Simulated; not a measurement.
# TmNiPb, r2SCAN +U: a self-consistent calculation at fixed positions

Program: an electronic-structure code (development build), plane waves with its own PAW datasets. The cell is a known structure type with other elements put in, then strained and with its atoms displaced. It was generated, and needn't be a real material.

## Input

Lengths are in Å, energies in eV and positions fractional. Keys for the starting density, mixing and convergence are left out.

```yaml
crystal:
  lattice:
    - [0.013737, 3.172035, 3.175915]
    - [3.096636, 0.045455, 3.144197]
    - [3.055474, 3.099154, 0.086617]
  symmetry: { detect: false, time_reversal: true }
  atoms:
    - { symbol: Tm, position: [0.515685, 0.479593, 0.462944] }
    - { symbol: Ni, position: [0.270331, 0.234356, 0.220895] }
    - { symbol: Pb, position: [0.917453, 0.100199, 0.963711] }
kpoints:
  mp_grid: { grid: [5, 5, 5], shift: [0.0, 0.5, 0.5] }
magnetization:
  spin_polarized: false
scf:
  occupations: { method: fermi_dirac, width: 0.1047 }
hamiltonian:
  pseudopotentials: { kind: paw }
  xc: r2scan
  hubbard:
    projectors: all-electron-ortho-atomic
    sites:
      - { species: Ni, l: d, u_eff: 6.52 }
      - { species: Tm, l: f, u_eff: 2.91 }
basis:
  ecutwfc: 500
```

## Result

- Free energy: -30684.0910 eV per cell, -10228.0303 eV per atom (its zero depends on the PAW datasets)
- Energy extrapolated to zero smearing: -30684.0044 eV per cell
- Valence electrons: 55
- k-points at the start of the run: 63
- Spin: not polarised

Electrons near each atom are the smooth valence density's integral over a sphere (radii in Å: Tm 1.40, Ni 1.38, Pb 1.40). The spheres may overlap, only waves up to 11 Å⁻¹ are summed, and the values aren't ionic charges.

| Atom | Electrons |
|---|---|
| Tm 1 | 21.06 |
| Ni 2 | 18.12 |
| Pb 3 | 12.44 |

Eigenvalues of the Hubbard occupation matrices (for one spin):

- Tm 1 4f: 0.28 0.99 0.99 1.00 1.00 1.00 1.00
- Ni 2 3d: 0.89 0.91 0.93 0.93 0.93

Long-wave Fourier components of the smooth valence density, as its integral over the cell times exp(-iG·r), in electrons:

| h k l | d, Å | Re | Im |
|---|---|---|---|
| 1 1 1 | 3.634 | -10.2 | 11.3 |
| 1 0 0 | 3.612 | -11.4 | -8.65 |
| 0 1 0 | 3.565 | -8.45 | -22.2 |
| 0 0 1 | 3.502 | -5.47 | -16.5 |
| 1 1 0 | 3.115 | 9.80 | 0.03 |
| 1 0 1 | 3.111 | 7.62 | 6.66 |
| 0 1 1 | 3.069 | 8.56 | -1.25 |
| 2 1 1 | 2.244 | 28.3 | 5.39 |
| 1 2 1 | 2.206 | 27.2 | 5.22 |
| 1 -1 0 | 2.195 | 25.4 | -0.90 |
| 1 1 2 | 2.175 | 26.3 | 11.3 |
| 1 0 -1 | 2.167 | 27.1 | -6.15 |
| 0 1 -1 | 2.160 | 26.8 | -5.93 |
| 2 2 1 | 1.903 | -5.51 | -13.2 |

This state isn't known to be the ground state.
